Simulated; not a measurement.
# Ho2Au2Ge2, PBE: a self-consistent calculation at fixed positions

Program: an electronic-structure code (development build), plane waves with its own PAW datasets. The cell is disordered. It was generated, and needn't be a real material.

## Input

Lengths are in Å, energies in eV and positions fractional. Keys for the starting density, mixing and convergence are left out.

```yaml
crystal:
  lattice:
    - [5.134479, 0.164185, 0.191853]
    - [-0.303526, 4.875185, 0.433469]
    - [0.21682, -0.889653, 4.926552]
  atoms:
    - { symbol: Ho, position: [0.830714, 0.996814, 0.244681] }
    - { symbol: Ho, position: [0.217648, 0.236518, 0.69158] }
    - { symbol: Au, position: [0.685307, 0.446634, 0.94579] }
    - { symbol: Au, position: [0.119328, 0.500904, 0.22801] }
    - { symbol: Ge, position: [0.505388, 0.720157, 0.608943] }
    - { symbol: Ge, position: [0.349422, 0.887018, 0.053445] }
kpoints:
  mp_grid: { grid: [4, 4, 4], shift: [0.5, 0.5, 0.0] }
magnetization:
  spin_polarized: false
scf:
  occupations: { method: fermi_dirac }
  lower_state_search: "off"
hamiltonian:
  pseudopotentials: { kind: paw }
  xc: pbe
basis:
  ecutwfc: 420
```

## Result

- Free energy: -57523.6928 eV per cell, -9587.2821 eV per atom (its zero depends on the PAW datasets)
- Energy extrapolated to zero smearing: -57523.0433 eV per cell
- Valence electrons: 108
- k-points at the start of the run: 32
- Spin: not polarised

Electrons near each atom are the smooth valence density's integral over a sphere (radii in Å: Ho 1.40, Au 1.40, Ge 1.40). The spheres may overlap, only waves up to 11 Å⁻¹ are summed, and the values aren't ionic charges.

| Atom | Electrons |
|---|---|
| Ho 1 | 19.15 |
| Ho 2 | 19.11 |
| Au 3 | 17.98 |
| Au 4 | 18.07 |
| Ge 5 | 13.11 |
| Ge 6 | 13.31 |

Long-wave Fourier components of the smooth valence density, as its integral over the cell times exp(-iG·r), in electrons:

| h k l | d, Å | Re | Im |
|---|---|---|---|
| 1 0 0 | 5.125 | -1.72 | -7.46 |
| 0 0 1 | 4.977 | 13.4 | -7.88 |
| 0 1 0 | 4.882 | -4.84 | -2.49 |
| 1 0 1 | 3.707 | 8.87 | -13.2 |
| 0 1 -1 | 3.654 | -16.3 | 8.51 |
| 1 -1 0 | 3.571 | 5.66 | 18.4 |
| 1 1 0 | 3.500 | -5.68 | -12.6 |
| 1 0 -1 | 3.448 | -12.7 | 27.7 |
| 0 1 1 | 3.337 | 7.00 | -8.93 |
| 1 -1 1 | 3.076 | -0.12 | -0.69 |
| 1 1 -1 | 2.884 | -17.8 | -0.07 |
| 1 1 1 | 2.842 | 38.4 | -13.3 |
| 1 -1 -1 | 2.753 | -28.9 | -36.0 |
| 2 0 0 | 2.563 | -17.7 | -4.07 |

This state isn't known to be the ground state.
